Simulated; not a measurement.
# SrBe2Hg2, r2SCAN: a self-consistent calculation at fixed positions

Program: an electronic-structure code (development build), plane waves with its own PAW datasets. The cell is a known structure type with other elements put in, then strained and with its atoms displaced. It was generated, and needn't be a real material.

## Input

Lengths are in Å, energies in eV and positions fractional. Keys for the starting density, mixing and convergence are left out.

```yaml
crystal:
  lattice:
    - [2.211519, 3.722427, -0.019903]
    - [-2.100555, 3.658361, -0.100239]
    - [0.133444, -0.115219, 7.26598]
  atoms:
    - { symbol: Sr, position: [0.967941, 0.996569, 0.998582] }
    - { symbol: Be, position: [0.316428, 0.303446, 0.623281] }
    - { symbol: Be, position: [0.684544, 0.641756, 0.355732] }
    - { symbol: Hg, position: [0.326515, 0.32904, 0.258706] }
    - { symbol: Hg, position: [0.685819, 0.672196, 0.748539] }
kpoints:
  mp_grid: { grid: [5, 5, 3], shift: [0.0, 0.5, 0.0] }
magnetization:
  spin_polarized: false
scf:
  occupations: { method: fermi_dirac, width: 0.0697 }
  lower_state_search: "off"
hamiltonian:
  pseudopotentials: { kind: paw }
  xc: r2scan
basis:
  ecutwfc: 500
```

## Result

- Free energy: -31395.6633 eV per cell, -6279.1327 eV per atom (its zero depends on the PAW datasets)
- Energy extrapolated to zero smearing: -31395.6375 eV per cell
- Valence electrons: 54
- k-points at the start of the run: 38
- Spin: not polarised

Electrons near each atom are the smooth valence density's integral over a sphere (radii in Å: Sr 1.40, Be 1.31, Hg 1.40). The spheres may overlap, only waves up to 11 Å⁻¹ are summed, and the values aren't ionic charges.

| Atom | Electrons |
|---|---|
| Sr 1 | 8.11 |
| Be 2 | 1.43 |
| Be 3 | 1.45 |
| Hg 4 | 18.74 |
| Hg 5 | 18.73 |

Long-wave Fourier components of the smooth valence density, as its integral over the cell times exp(-iG·r), in electrons:

| h k l | d, Å | Re | Im |
|---|---|---|---|
| 0 0 1 | 7.259 | 5.14 | -0.05 |
| 1 0 0 | 3.771 | -7.46 | 1.67 |
| 1 1 0 | 3.688 | -12.6 | 1.83 |
| 0 1 0 | 3.671 | -8.70 | 0.04 |
| 0 0 2 | 3.630 | -23.2 | 1.40 |
| 1 0 1 | 3.369 | -18.0 | 2.67 |
| 0 1 -1 | 3.342 | 29.0 | 0.45 |
| 1 1 -1 | 3.332 | -15.0 | 1.67 |
| 1 0 -1 | 3.325 | 29.2 | 0.62 |
| 1 1 1 | 3.245 | 26.4 | -0.40 |
| 0 1 1 | 3.214 | -16.9 | 1.05 |
| 0 1 -2 | 2.646 | 13.7 | 0.42 |
| 1 0 2 | 2.636 | 14.0 | -0.12 |
| 1 1 -2 | 2.631 | 17.7 | 0.85 |

This state isn't known to be the ground state.
